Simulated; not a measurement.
# Tm4Sn2Zn10, a composed functional: a self-consistent calculation at fixed positions

Program: an electronic-structure code (development build), plane waves with its own PAW datasets. The cell is a known structure type with other elements put in, then strained and with its atoms displaced. It was generated, and needn't be a real material.

## Input

Lengths are in Å, energies in eV and positions fractional. Keys for the starting density, mixing and convergence are left out.

```yaml
crystal:
  lattice:
    - [4.41685, -0.024906, 0.012399]
    - [2.254269, -8.190175, 0.027866]
    - [-0.024887, 0.023626, -8.869687]
  atoms:
    - { symbol: Tm, position: [0.864782, 0.433674, 0.781553] }
    - { symbol: Tm, position: [0.242362, 0.583171, 0.225954] }
    - { symbol: Tm, position: [0.011574, 0.001444, 0.993464] }
    - { symbol: Tm, position: [0.056416, 0.956606, 0.488978] }
    - { symbol: Sn, position: [0.475975, 0.111157, 0.752623] }
    - { symbol: Sn, position: [0.523612, 0.877602, 0.221212] }
    - { symbol: Zn, position: [0.198302, 0.625267, 0.86004] }
    - { symbol: Zn, position: [0.882241, 0.377702, 0.367513] }
    - { symbol: Zn, position: [0.843545, 0.373099, 0.122176] }
    - { symbol: Zn, position: [0.211377, 0.606724, 0.60209] }
    - { symbol: Zn, position: [0.338729, 0.290022, 0.97601] }
    - { symbol: Zn, position: [0.624494, 0.652341, 0.500177] }
    - { symbol: Zn, position: [0.646862, 0.663945, 0.972441] }
    - { symbol: Zn, position: [0.312713, 0.335308, 0.520874] }
    - { symbol: Zn, position: [0.592516, 0.816027, 0.793939] }
    - { symbol: Zn, position: [0.412978, 0.201873, 0.238716] }
kpoints:
  mp_grid: { grid: [4, 3, 2], shift: [0.0, 0.5, 0.5] }
magnetization:
  spin_polarized: false
scf:
  occupations: { method: fermi_dirac, width: 0.012 }
  lower_state_search: standard
hamiltonian:
  pseudopotentials: { kind: paw }
  xc: { exchange: r2scan, correlation: pbesol }
basis:
  ecutwfc: 500
```

## Result

- Free energy: -97136.0576 eV per cell, -6071.0036 eV per atom (its zero depends on the PAW datasets)
- Energy extrapolated to zero smearing: -97136.0339 eV per cell
- Valence electrons: 240
- k-points at the start of the run: 12
- Spin: not polarised

Electrons near each atom are the smooth valence density's integral over a sphere (radii in Å: Tm 1.40, Sn 1.40, Zn 1.40). The spheres may overlap, only waves up to 11 Å⁻¹ are summed, and the values aren't ionic charges.

| Atom | Electrons |
|---|---|
| Tm 1 | 21.04 |
| Tm 2 | 20.87 |
| Tm 3 | 20.82 |
| Tm 4 | 20.77 |
| Sn 5 | 12.50 |
| Sn 6 | 12.41 |
| Zn 7 | 11.69 |
| Zn 8 | 11.58 |
| Zn 9 | 11.58 |
| Zn 10 | 11.73 |
| Zn 11 | 11.55 |
| Zn 12 | 11.47 |
| Zn 13 | 11.91 |
| Zn 14 | 11.40 |
| Zn 15 | 11.71 |
| Zn 16 | 11.31 |

Long-wave Fourier components of the smooth valence density, as its integral over the cell times exp(-iG·r), in electrons:

| h k l | d, Å | Re | Im |
|---|---|---|---|
| 0 0 1 | 8.870 | 12.6 | 3.47 |
| 0 1 0 | 8.177 | -23.1 | 5.21 |
| 0 1 -1 | 6.028 | 7.85 | -2.59 |
| 0 1 1 | 5.996 | -2.16 | -6.05 |
| 0 0 2 | 4.435 | 1.88 | 10.2 |
| 1 1 0 | 4.276 | -1.57 | -9.33 |
| 1 0 0 | 4.252 | 7.86 | -18.9 |
| 0 2 0 | 4.089 | 24.0 | 4.37 |
| 0 1 -2 | 3.907 | 28.6 | 3.10 |
| 0 1 2 | 3.890 | 25.0 | 4.57 |
| 1 1 -1 | 3.862 | -12.4 | 7.77 |
| 1 1 1 | 3.841 | 1.43 | -17.4 |
| 1 0 -1 | 3.840 | 12.1 | 7.54 |
| 1 0 1 | 3.828 | -16.5 | 14.0 |

This state isn't known to be the ground state.
